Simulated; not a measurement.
# Au2Re, r2SCAN: a self-consistent calculation at fixed positions

Program: an electronic-structure code (development build), plane waves with its own PAW datasets. The cell is a known structure type with other elements put in, at an estimated volume. It was generated, and needn't be a real material.

## Input

Lengths are in Å, energies in eV and positions fractional. Keys for the starting density, mixing and convergence are left out.

```yaml
crystal:
  lattice:
    - [3.21705, 0.0, 0.0]
    - [-1.608525, 2.786053, 0.0]
    - [0.0, 0.0, 5.243681]
  atoms:
    - { symbol: Au, position: [0.33333, 0.66667, 0.261] }
    - { symbol: Au, position: [0.66667, 0.33333, 0.796] }
    - { symbol: Re, position: [0.0, 0.0, 0.028] }
kpoints:
  mp_grid: { grid: [6, 6, 4], shift: [0.0, 0.0, 0.5] }
magnetization:
  spin_polarized: false
scf:
  occupations: { method: fermi_dirac }
  lower_state_search: "off"
hamiltonian:
  pseudopotentials: { kind: paw }
  xc: r2scan
basis:
  ecutwfc: 500
```

## Result

- Free energy: -37196.1194 eV per cell, -12398.7065 eV per atom (its zero depends on the PAW datasets)
- Energy extrapolated to zero smearing: -37196.0811 eV per cell
- Valence electrons: 53
- k-points at the start of the run: 20
- Spin: not polarised

Electrons near each atom are the smooth valence density's integral over a sphere (radii in Å: Au 1.40, Re 1.40). The spheres may overlap, only waves up to 11 Å⁻¹ are summed, and the values aren't ionic charges.

| Atom | Electrons |
|---|---|
| Au 1 | 18.91 |
| Au 2 | 18.92 |
| Re 3 | 15.80 |

Long-wave Fourier components of the smooth valence density, as its integral over the cell times exp(-iG·r), in electrons:

| h k l | d, Å | Re | Im |
|---|---|---|---|
| 0 0 1 | 5.244 | 15.5 | -2.76 |
| 0 1 0 | 2.786 | -3.18 | 0.00 |
| 1 0 0 | 2.786 | -3.18 | 0.00 |
| 1 -1 0 | 2.786 | -3.18 | 0.00 |
| 0 0 2 | 2.622 | -12.0 | 4.53 |
| 0 1 1 | 2.460 | 21.4 | -3.86 |
| 0 1 -1 | 2.460 | -10.8 | -1.97 |
| 1 0 1 | 2.460 | -10.8 | 1.97 |
| 1 0 -1 | 2.460 | 21.4 | 3.86 |
| 1 -1 1 | 2.460 | 21.4 | -3.86 |
| 1 -1 -1 | 2.460 | -10.8 | -1.97 |
| 0 1 2 | 1.909 | 12.3 | -4.56 |
| 0 1 -2 | 1.909 | 7.44 | 2.76 |
| 1 0 2 | 1.909 | 7.44 | -2.76 |

This state isn't known to be the ground state.
